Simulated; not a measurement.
# BiLi, r2SCAN: a self-consistent calculation at fixed positions

Program: an electronic-structure code (development build), plane waves with its own PAW datasets. The cell is a known structure type with other elements put in, at an estimated volume. It was generated, and needn't be a real material.

## Input

Lengths are in Å, energies in eV and positions fractional. Keys for the starting density, mixing and convergence are left out.

```yaml
crystal:
  lattice:
    - [3.54528, 0.0, 0.0]
    - [0.0, 3.54528, 0.0]
    - [0.0, 0.0, 3.54528]
  atoms:
    - { symbol: Bi, position: [0.0, 0.0, 0.0] }
    - { symbol: Li, position: [0.5, 0.5, 0.5] }
kpoints:
  mp_grid: { grid: [5, 5, 5], shift: [0.5, 0.5, 0.5] }
magnetization:
  spin_polarized: false
scf:
  occupations: { method: fermi_dirac }
  lower_state_search: "off"
hamiltonian:
  pseudopotentials: { kind: paw }
  xc: r2scan
basis:
  ecutwfc: 500
```

## Result

- Free energy: -12616.9568 eV per cell, -6308.4784 eV per atom (its zero depends on the PAW datasets)
- Energy extrapolated to zero smearing: -12616.9503 eV per cell
- Valence electrons: 18
- k-points at the start of the run: 10
- Spin: not polarised

Electrons near each atom are the smooth valence density's integral over a sphere (radii in Å: Bi 1.40, Li 1.40). The spheres may overlap, only waves up to 11 Å⁻¹ are summed, and the values aren't ionic charges.

| Atom | Electrons |
|---|---|
| Bi 1 | 12.87 |
| Li 2 | 2.60 |

Long-wave Fourier components of the smooth valence density, as its integral over the cell times exp(-iG·r), in electrons:

| h k l | d, Å | Re | Im |
|---|---|---|---|
| 0 0 1 | 3.545 | 7.31 | 0.00 |
| 0 1 0 | 3.545 | 7.31 | 0.00 |
| 1 0 0 | 3.545 | 7.31 | 0.00 |
| 0 1 1 | 2.507 | 7.93 | 0.00 |
| 0 1 -1 | 2.507 | 7.93 | 0.00 |
| 1 0 1 | 2.507 | 7.93 | 0.00 |
| 1 0 -1 | 2.507 | 7.93 | 0.00 |
| 1 1 0 | 2.507 | 7.93 | 0.00 |
| 1 -1 0 | 2.507 | 7.93 | 0.00 |
| 1 1 1 | 2.047 | 3.01 | 0.00 |
| 1 1 -1 | 2.047 | 3.01 | 0.00 |
| 1 -1 1 | 2.047 | 3.01 | 0.00 |
| 1 -1 -1 | 2.047 | 3.01 | 0.00 |
| 0 0 2 | 1.773 | 4.80 | 0.00 |

This state isn't known to be the ground state.
